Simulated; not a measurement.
# La2Co2As2F2, r2SCAN: a self-consistent calculation at fixed positions

Program: an electronic-structure code (development build), plane waves with its own PAW datasets. The cell is a known structure type with other elements put in, then strained and with its atoms displaced. It was generated, and needn't be a real material.

## Input

Lengths are in Å, energies in eV and positions fractional. Keys for the starting density, mixing and convergence are left out.

```yaml
crystal:
  lattice:
    - [4.007887, 0.063825, -0.004616]
    - [0.063825, 4.1202, -0.05957]
    - [-0.009624, -0.124187, 8.253564]
  atoms:
    - { symbol: La, position: [0.245241, 0.24454, 0.143528] }
    - { symbol: La, position: [0.747944, 0.751274, 0.859729] }
    - { symbol: Co, position: [0.737491, 0.263685, 0.492183] }
    - { symbol: Co, position: [0.268373, 0.757161, 0.4974] }
    - { symbol: As, position: [0.242052, 0.272075, 0.650299] }
    - { symbol: As, position: [0.751981, 0.732284, 0.347523] }
    - { symbol: F, position: [0.748022, 0.255595, 0.002832] }
    - { symbol: F, position: [0.249362, 0.760703, 0.002145] }
kpoints:
  mp_grid: { grid: [5, 5, 2], shift: [0.5, 0.5, 0.5] }
magnetization:
  spin_polarized: false
scf:
  occupations: { method: methfessel_paxton, width: 0.1305 }
  lower_state_search: "off"
hamiltonian:
  pseudopotentials: { kind: paw }
  xc: r2scan
basis:
  ecutwfc: 500
```

## Result

- Free energy: -34149.0621 eV per cell, -4268.6328 eV per atom (its zero depends on the PAW datasets)
- Energy extrapolated to zero smearing: -34149.0617 eV per cell
- Valence electrons: 100
- k-points at the start of the run: 25
- Spin: not polarised

Electrons near each atom are the smooth valence density's integral over a sphere (radii in Å: La 1.40, Co 1.39, As 1.40, F 0.96). The spheres may overlap, only waves up to 11 Å⁻¹ are summed, and the values aren't ionic charges.

| Atom | Electrons |
|---|---|
| La 1 | 8.28 |
| La 2 | 8.27 |
| Co 3 | 16.79 |
| Co 4 | 16.79 |
| As 5 | 14.30 |
| As 6 | 14.38 |
| F 7 | 6.85 |
| F 8 | 6.85 |

Long-wave Fourier components of the smooth valence density, as its integral over the cell times exp(-iG·r), in electrons:

| h k l | d, Å | Re | Im |
|---|---|---|---|
| 0 0 1 | 8.251 | -23.8 | -1.51 |
| 0 0 2 | 4.125 | 30.2 | 1.44 |
| 0 1 0 | 4.117 | -3.14 | 0.07 |
| 1 0 0 | 4.006 | -1.98 | 0.06 |
| 0 1 -1 | 3.728 | -6.97 | 0.45 |
| 0 1 1 | 3.642 | 12.1 | -0.19 |
| 1 0 -1 | 3.606 | -8.40 | -0.07 |
| 1 0 1 | 3.602 | 13.0 | 0.41 |
| 0 1 -2 | 2.958 | 25.9 | -0.09 |
| 1 1 0 | 2.917 | 8.13 | -2.93 |
| 1 0 -2 | 2.877 | 23.7 | 0.54 |
| 0 1 2 | 2.872 | -24.3 | 0.04 |
| 1 0 2 | 2.872 | -29.0 | -0.76 |
| 1 -1 0 | 2.827 | -8.51 | -1.10 |

This state isn't known to be the ground state.
